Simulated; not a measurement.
# CdV3, RPBE: a self-consistent calculation at fixed positions

Program: an electronic-structure code (development build), plane waves with its own PAW datasets. The cell is strained, with displaced atoms. It was generated, and needn't be a real material.

## Input

Lengths are in Å, energies in eV and positions fractional. Keys for the starting density, mixing and convergence are left out.

```yaml
crystal:
  lattice:
    - [4.8648, 2.3e-05, 0.001137]
    - [2.3e-05, 4.86758, 0.000117]
    - [0.001137, 0.000117, 4.860106]
  atoms:
    - { symbol: Cd, position: [0.001548, 0.999766, 0.004944] }
    - { symbol: V, position: [0.505553, 0.001235, 0.498966] }
    - { symbol: V, position: [0.982207, 0.510419, 0.508535] }
    - { symbol: V, position: [0.491677, 0.485952, 0.975242] }
kpoints:
  mp_grid: { grid: [4, 4, 4], shift: [0.5, 0.0, 0.5] }
magnetization:
  spin_polarized: false
scf:
  occupations: { method: fermi_dirac, width: 0.0163 }
  lower_state_search: "off"
hamiltonian:
  pseudopotentials: { kind: paw }
  xc: rpbe
basis:
  ecutwfc: 420
```

## Result

- Free energy: -17005.4935 eV per cell, -4251.3734 eV per atom (its zero depends on the PAW datasets)
- Energy extrapolated to zero smearing: -17005.4855 eV per cell
- Valence electrons: 59
- k-points at the start of the run: 32
- Spin: not polarised

Electrons near each atom are the smooth valence density's integral over a sphere (radii in Å: Cd 1.40, V 1.40). The spheres may overlap, only waves up to 11 Å⁻¹ are summed, and the values aren't ionic charges.

| Atom | Electrons |
|---|---|
| Cd 1 | 18.55 |
| V 2 | 11.42 |
| V 3 | 11.42 |
| V 4 | 11.42 |

Long-wave Fourier components of the smooth valence density, as its integral over the cell times exp(-iG·r), in electrons:

| h k l | d, Å | Re | Im |
|---|---|---|---|
| 0 1 0 | 4.868 | 6.30 | -0.31 |
| 1 0 0 | 4.865 | 6.19 | 0.86 |
| 0 0 1 | 4.860 | 6.11 | 1.67 |
| 1 1 0 | 3.441 | 5.61 | 1.12 |
| 1 -1 0 | 3.441 | 5.82 | -1.85 |
| 0 1 1 | 3.439 | 5.88 | -3.71 |
| 0 1 -1 | 3.439 | 5.69 | 1.12 |
| 1 0 1 | 3.439 | 5.88 | -3.27 |
| 1 0 -1 | 3.438 | 5.84 | -0.62 |
| 1 1 1 | 2.809 | 35.8 | 1.43 |
| 1 -1 1 | 2.809 | 36.1 | 1.18 |
| 1 -1 -1 | 2.808 | 35.8 | 0.29 |
| 1 1 -1 | 2.808 | 36.1 | 0.57 |
| 0 2 0 | 2.434 | 32.1 | 0.24 |

This state isn't known to be the ground state.
